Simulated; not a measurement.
# Ti2Ni4O8, r2SCAN: a self-consistent calculation at fixed positions

Program: an electronic-structure code (development build), plane waves with its own PAW datasets. The cell is a known structure type with other elements put in, at an estimated volume. It was generated, and needn't be a real material.

## Input

Lengths are in Å, energies in eV and positions fractional. Keys for the starting density, mixing and convergence are left out.

```yaml
crystal:
  lattice:
    - [2.79646223, 0.0, 0.0]
    - [1.39823061, -4.65375737, 0.0]
    - [0.0, 0.0, -9.4931201]
  atoms:
    - { symbol: Ti, position: [0.109, 0.782, 0.75] }
    - { symbol: Ti, position: [0.891, 0.218, 0.25] }
    - { symbol: Ni, position: [0.367, 0.266, 0.9293] }
    - { symbol: Ni, position: [0.633, 0.734, 0.4293] }
    - { symbol: Ni, position: [0.633, 0.734, 0.0707] }
    - { symbol: Ni, position: [0.367, 0.266, 0.5707] }
    - { symbol: O, position: [0.0, 0.0, 0.0] }
    - { symbol: O, position: [0.0, 0.0, 0.5] }
    - { symbol: O, position: [0.4629, 0.0742, 0.75] }
    - { symbol: O, position: [0.5371, 0.9258, 0.25] }
    - { symbol: O, position: [0.2676, 0.4648, 0.3866] }
    - { symbol: O, position: [0.7324, 0.5352, 0.8866] }
    - { symbol: O, position: [0.7324, 0.5352, 0.6134] }
    - { symbol: O, position: [0.2676, 0.4648, 0.1134] }
kpoints:
  mp_grid: { grid: [7, 4, 2], shift: [0.5, 0.5, 0.5] }
magnetization:
  spin_polarized: false
scf:
  occupations: { method: cold, width: 0.2597 }
  lower_state_search: "off"
hamiltonian:
  pseudopotentials: { kind: paw }
  xc: r2scan
basis:
  ecutwfc: 500
```

## Result

- Free energy: -32940.3788 eV per cell, -2352.8842 eV per atom (its zero depends on the PAW datasets)
- Energy extrapolated to zero smearing: -32940.4216 eV per cell
- Valence electrons: 144
- k-points at the start of the run: 14
- Spin: not polarised

Electrons near each atom are the smooth valence density's integral over a sphere (radii in Å: Ti 1.40, Ni 1.38, O 0.95). The spheres may overlap, only waves up to 11 Å⁻¹ are summed, and the values aren't ionic charges.

| Atom | Electrons |
|---|---|
| Ti 1 | 11.26 |
| Ti 2 | 11.26 |
| Ni 3 | 18.56 |
| Ni 4 | 18.56 |
| Ni 5 | 18.56 |
| Ni 6 | 18.56 |
| O 7 | 5.72 |
| O 8 | 5.72 |
| O 9 | 5.83 |
| O 10 | 5.83 |
| O 11 | 5.77 |
| O 12 | 5.77 |
| O 13 | 5.77 |
| O 14 | 5.77 |

Long-wave Fourier components of the smooth valence density, as its integral over the cell times exp(-iG·r), in electrons:

| h k l | d, Å | Re | Im |
|---|---|---|---|
| 0 0 2 | 4.747 | 24.2 | 0.00 |
| 0 1 0 | 4.654 | -3.22 | 0.00 |
| 0 1 1 | 4.179 | 10.5 | 0.00 |
| 0 1 -1 | 4.179 | -10.5 | 0.00 |
| 0 1 2 | 3.323 | -8.33 | 0.00 |
| 0 1 -2 | 3.323 | -8.33 | 0.00 |
| 1 0 0 | 2.678 | -25.8 | 0.00 |
| 1 1 0 | 2.678 | -25.8 | 0.00 |
| 0 1 3 | 2.617 | 54.8 | 0.00 |
| 0 1 -3 | 2.617 | -54.8 | 0.00 |
| 1 0 1 | 2.578 | 15.3 | 0.00 |
| 1 0 -1 | 2.578 | -15.3 | 0.00 |
| 1 1 1 | 2.578 | -15.3 | 0.00 |
| 1 1 -1 | 2.578 | 15.3 | 0.00 |

This state isn't known to be the ground state.
